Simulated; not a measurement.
# Mg2Bi2Ca, PBE: a self-consistent calculation at fixed positions

Program: an electronic-structure code (development build), plane waves with its own PAW datasets. The cell matches entry 7221203 of the Crystallography Open Database, at 1.002 times its volume per atom.

## Input

Lengths are in Å, energies in eV and positions fractional. Keys for the starting density, mixing and convergence are left out.

```yaml
crystal:
  lattice:
    - [2.366611, 4.099091, 0.0]
    - [-2.366611, 4.099091, 0.0]
    - [0.0, 0.0, 7.685233]
  atoms:
    - { symbol: Mg, position: [0.3333, 0.3334, 0.6299] }
    - { symbol: Mg, position: [0.6667, 0.6666, 0.3701] }
    - { symbol: Bi, position: [0.3333, 0.3334, 0.2422] }
    - { symbol: Bi, position: [0.6667, 0.6666, 0.7578] }
    - { symbol: Ca, position: [0.0, 0.0, 0.0] }
kpoints:
  mp_grid: { grid: [5, 5, 3], shift: [0.0, 0.0, 0.5] }
magnetization:
  spin_polarized: false
scf:
  occupations: { method: fermi_dirac }
  lower_state_search: "off"
hamiltonian:
  pseudopotentials: { kind: paw }
  xc: pbe
basis:
  ecutwfc: 420
```

## Result

- Free energy: -30460.3017 eV per cell, -6092.0603 eV per atom (its zero depends on the PAW datasets)
- Energy extrapolated to zero smearing: -30460.3010 eV per cell
- Valence electrons: 60
- k-points at the start of the run: 24
- Spin: not polarised

Electrons near each atom are the smooth valence density's integral over a sphere (radii in Å: Mg 1.40, Bi 1.40, Ca 1.40). The spheres may overlap, only waves up to 11 Å⁻¹ are summed, and the values aren't ionic charges.

| Atom | Electrons |
|---|---|
| Mg 1 | 8.87 |
| Mg 2 | 8.87 |
| Bi 3 | 13.06 |
| Bi 4 | 13.06 |
| Ca 5 | 8.38 |

Long-wave Fourier components of the smooth valence density, as its integral over the cell times exp(-iG·r), in electrons:

| h k l | d, Å | Re | Im |
|---|---|---|---|
| 0 0 1 | 7.685 | -2.53 | 0.00 |
| 1 0 0 | 4.099 | -11.5 | 0.00 |
| 1 1 0 | 4.099 | -11.5 | 0.00 |
| 0 1 0 | 4.099 | -11.6 | 0.00 |
| 0 0 2 | 3.843 | -14.2 | 0.00 |
| 1 0 1 | 3.617 | 4.28 | 0.00 |
| 1 0 -1 | 3.617 | 18.0 | 0.00 |
| 1 1 1 | 3.617 | 18.0 | 0.00 |
| 1 1 -1 | 3.617 | 4.28 | 0.00 |
| 0 1 1 | 3.617 | 4.28 | 0.00 |
| 0 1 -1 | 3.617 | 18.0 | 0.00 |
| 1 0 2 | 2.803 | -0.11 | 0.00 |
| 1 0 -2 | 2.803 | 26.0 | 0.00 |
| 1 1 2 | 2.803 | 26.0 | 0.00 |

This state isn't known to be the ground state.
